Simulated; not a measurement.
# K2Nb2S8Ag4, PBE: a self-consistent calculation at fixed positions

Program: an electronic-structure code (development build), plane waves with its own PAW datasets. The cell is a slab in vacuum. It was generated, and needn't be a real material.

## Input

Lengths are in Å, energies in eV and positions fractional. Keys for the starting density, mixing and convergence are left out.

```yaml
crystal:
  lattice:
    - [7.263882, 0.0, 0.0]
    - [-0.108376, -9.289992, 0.0]
    - [0.0, 0.0, 21.21324044]
  atoms:
    - { symbol: K, position: [0.754582, 0.507058, 0.59927381] }
    - { symbol: K, position: [0.258674, 0.675132, 0.45017323] }
    - { symbol: Nb, position: [0.743839, 0.844195, 0.4916057] }
    - { symbol: Nb, position: [0.245521, 0.257307, 0.44014406] }
    - { symbol: S, position: [0.760445, 0.010875, 0.40873823] }
    - { symbol: S, position: [0.253622, 0.029023, 0.40072619] }
    - { symbol: Ag, position: [0.734235, 0.939778, 0.59511143] }
    - { symbol: Ag, position: [0.234758, 0.336435, 0.5520285] }
    - { symbol: S, position: [0.003109, 0.897149, 0.55141654] }
    - { symbol: S, position: [0.986414, 0.301953, 0.49560202] }
    - { symbol: S, position: [0.479517, 0.889314, 0.54055456] }
    - { symbol: S, position: [0.503554, 0.295793, 0.49656043] }
    - { symbol: Ag, position: [0.999343, 0.053979, 0.45682815] }
    - { symbol: Ag, position: [0.499282, 0.056327, 0.4701186] }
    - { symbol: S, position: [0.752967, 0.636861, 0.45825438] }
    - { symbol: S, position: [0.2409, 0.559188, 0.59301001] }
kpoints:
  mp_grid: { grid: [3, 2, 1], shift: [0.5, 0.0, 0.0] }
magnetization:
  spin_polarized: false
scf:
  occupations: { method: fermi_dirac }
hamiltonian:
  pseudopotentials: { kind: paw }
  xc: pbe
basis:
  ecutwfc: 420
```

## Result

- Free energy: -49758.1358 eV per cell, -3109.8835 eV per atom (its zero depends on the PAW datasets)
- Energy extrapolated to zero smearing: -49757.9918 eV per cell
- Valence electrons: 168
- k-points at the start of the run: 4
- Spin: not polarised

Electrons near each atom are the smooth valence density's integral over a sphere (radii in Å: K 1.40, Nb 1.40, S 1.32, Ag 1.40). The spheres may overlap, only waves up to 11 Å⁻¹ are summed, and the values aren't ionic charges.

| Atom | Electrons |
|---|---|
| K 1 | 7.79 |
| K 2 | 7.80 |
| Nb 3 | 12.30 |
| Nb 4 | 11.87 |
| S 5 | 5.83 |
| S 6 | 5.66 |
| Ag 7 | 18.51 |
| Ag 8 | 18.62 |
| S 9 | 5.57 |
| S 10 | 5.63 |
| S 11 | 5.85 |
| S 12 | 5.62 |
| Ag 13 | 18.86 |
| Ag 14 | 18.79 |
| S 15 | 5.60 |
| S 16 | 5.25 |

Long-wave Fourier components of the smooth valence density, as its integral over the cell times exp(-iG·r), in electrons:

| h k l | d, Å | Re | Im |
|---|---|---|---|
| 0 0 1 | 21.213 | -154 | 3.27 |
| 0 0 2 | 10.607 | 116 | -3.01 |
| 0 1 0 | 9.290 | 43.1 | -14.0 |
| 0 1 1 | 8.510 | -46.2 | 3.38 |
| 0 1 -1 | 8.510 | -33.4 | 24.8 |
| 1 0 0 | 7.263 | 0.33 | -0.40 |
| 0 0 3 | 7.071 | -68.7 | -2.57 |
| 0 1 2 | 6.988 | 41.3 | 4.55 |
| 0 1 -2 | 6.988 | 20.9 | -32.5 |
| 1 0 1 | 6.872 | -9.71 | 0.51 |
| 1 0 -1 | 6.872 | 9.79 | 3.09 |
| 1 0 2 | 5.993 | 13.9 | -2.93 |
| 1 0 -2 | 5.993 | -16.1 | -7.35 |
| 1 -1 0 | 5.755 | 32.5 | 29.9 |

This state isn't known to be the ground state.
